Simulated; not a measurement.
# Pb2Ti2O8, PBE: a self-consistent calculation at fixed positions

Program: an electronic-structure code (development build), plane waves with its own PAW datasets. The cell is a known structure type with other elements put in, at an estimated volume. It was generated, and needn't be a real material.

## Input

Lengths are in Å, energies in eV and positions fractional. Keys for the starting density, mixing and convergence are left out.

```yaml
crystal:
  lattice:
    - [0.0, 5.42539948, 0.0]
    - [5.42539948, 0.0, 0.0]
    - [2.71269924, 2.71269924, -5.96351714]
  atoms:
    - { symbol: Pb, position: [0.875, 0.625, 0.75] }
    - { symbol: Pb, position: [0.125, 0.375, 0.25] }
    - { symbol: Ti, position: [0.375, 0.125, 0.75] }
    - { symbol: Ti, position: [0.625, 0.875, 0.25] }
    - { symbol: O, position: [0.15343, 0.27435, 0.91348] }
    - { symbol: O, position: [0.77435, 0.93309, 0.41348] }
    - { symbol: O, position: [0.43309, 0.81217, 0.91348] }
    - { symbol: O, position: [0.31217, 0.65343, 0.41348] }
    - { symbol: O, position: [0.84657, 0.72565, 0.08652] }
    - { symbol: O, position: [0.22565, 0.06691, 0.58652] }
    - { symbol: O, position: [0.56691, 0.18783, 0.08652] }
    - { symbol: O, position: [0.68783, 0.34657, 0.58652] }
kpoints:
  mp_grid: { grid: [4, 4, 3], shift: [0.5, 0.5, 0.5] }
magnetization:
  spin_polarized: false
scf:
  occupations: { method: fermi_dirac }
hamiltonian:
  pseudopotentials: { kind: paw }
  xc: pbe
total_charge: -2
basis:
  ecutwfc: 420
```

## Result

- Free energy: -33338.1566 eV per cell, -2778.1797 eV per atom (its zero depends on the PAW datasets)
- Energy extrapolated to zero smearing: -33338.0564 eV per cell
- Valence electrons: 102
- k-points at the start of the run: 24
- Spin: not polarised

Electrons near each atom are the smooth valence density's integral over a sphere (radii in Å: Pb 1.40, Ti 1.40, O 0.95). The spheres may overlap, only waves up to 11 Å⁻¹ are summed, and the values aren't ionic charges.

| Atom | Electrons |
|---|---|
| Pb 1 | 11.78 |
| Pb 2 | 11.78 |
| Ti 3 | 13.26 |
| Ti 4 | 13.26 |
| O 5 | 5.69 |
| O 6 | 5.69 |
| O 7 | 5.69 |
| O 8 | 5.69 |
| O 9 | 5.69 |
| O 10 | 5.69 |
| O 11 | 5.69 |
| O 12 | 5.69 |

Long-wave Fourier components of the smooth valence density, as its integral over the cell times exp(-iG·r), in electrons:

| h k l | d, Å | Re | Im |
|---|---|---|---|
| 0 1 1 | 4.939 | 4.84 | 0.00 |
| 0 1 0 | 4.939 | 4.84 | 0.00 |
| 1 0 0 | 4.939 | -4.84 | 0.00 |
| 1 0 1 | 4.939 | 4.84 | 0.00 |
| 1 1 0 | 3.226 | -32.6 | 0.00 |
| 1 1 2 | 3.226 | 32.6 | 0.00 |
| 1 -1 1 | 3.226 | 32.6 | 0.00 |
| 1 -1 -1 | 3.226 | -32.6 | 0.00 |
| 0 1 2 | 3.207 | -6.81 | 0.00 |
| 0 1 -1 | 3.207 | -6.81 | 0.00 |
| 1 0 2 | 3.207 | 6.81 | 0.00 |
| 1 0 -1 | 3.207 | -6.81 | 0.00 |
| 0 0 2 | 2.982 | -12.5 | 0.00 |
| 0 2 1 | 2.713 | 7.35 | 0.00 |

This state isn't known to be the ground state.
